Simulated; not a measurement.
# Ir2Mo2, PBE: a self-consistent calculation at fixed positions

Program: an electronic-structure code (development build), plane waves with its own PAW datasets. The cell is strained, with displaced atoms. It was generated, and needn't be a real material.

## Input

Lengths are in Å, energies in eV and positions fractional. Keys for the starting density, mixing and convergence are left out.

```yaml
crystal:
  lattice:
    - [4.369468, -0.015416, 0.02903]
    - [-0.009579, 2.738486, 0.00814]
    - [0.031488, 0.01421, 4.697927]
  atoms:
    - { symbol: Ir, position: [0.216854, 0.421454, 0.66675] }
    - { symbol: Ir, position: [0.760895, 0.523594, 0.32789] }
    - { symbol: Mo, position: [0.251346, 0.024022, 0.178123] }
    - { symbol: Mo, position: [0.7463, 0.038822, 0.829773] }
kpoints:
  mp_grid: { grid: [4, 7, 4], shift: [0.0, 0.0, 0.5] }
magnetization:
  spin_polarized: false
scf:
  occupations: { method: fermi_dirac, width: 0.0186 }
  lower_state_search: "off"
hamiltonian:
  pseudopotentials: { kind: paw }
  xc: pbe
basis:
  ecutwfc: 420
```

## Result

- Free energy: -33783.0237 eV per cell, -8445.7559 eV per atom (its zero depends on the PAW datasets)
- Energy extrapolated to zero smearing: -33783.0224 eV per cell
- Valence electrons: 62
- k-points at the start of the run: 56
- Spin: not polarised

Electrons near each atom are the smooth valence density's integral over a sphere (radii in Å: Ir 1.40, Mo 1.40). The spheres may overlap, only waves up to 11 Å⁻¹ are summed, and the values aren't ionic charges.

| Atom | Electrons |
|---|---|
| Ir 1 | 16.48 |
| Ir 2 | 16.43 |
| Mo 3 | 13.12 |
| Mo 4 | 13.14 |

Long-wave Fourier components of the smooth valence density, as its integral over the cell times exp(-iG·r), in electrons:

| h k l | d, Å | Re | Im |
|---|---|---|---|
| 0 0 1 | 4.697 | -3.17 | -0.48 |
| 1 0 0 | 4.369 | 3.27 | 0.25 |
| 1 0 1 | 3.221 | 2.06 | 1.74 |
| 1 0 -1 | 3.178 | -5.13 | -0.58 |
| 0 1 0 | 2.738 | -3.21 | -5.73 |
| 0 1 1 | 2.372 | 16.4 | 0.81 |
| 0 1 -1 | 2.360 | 7.32 | -0.40 |
| 0 0 2 | 2.349 | -14.4 | 0.06 |
| 1 -1 0 | 2.328 | 1.96 | -0.41 |
| 1 1 0 | 2.313 | -5.91 | -1.61 |
| 2 0 0 | 2.184 | -22.5 | -1.91 |
| 1 -1 1 | 2.087 | -19.9 | -0.54 |
| 1 1 1 | 2.085 | -14.6 | -0.04 |
| 1 -1 -1 | 2.084 | 17.1 | 0.70 |

This state isn't known to be the ground state.
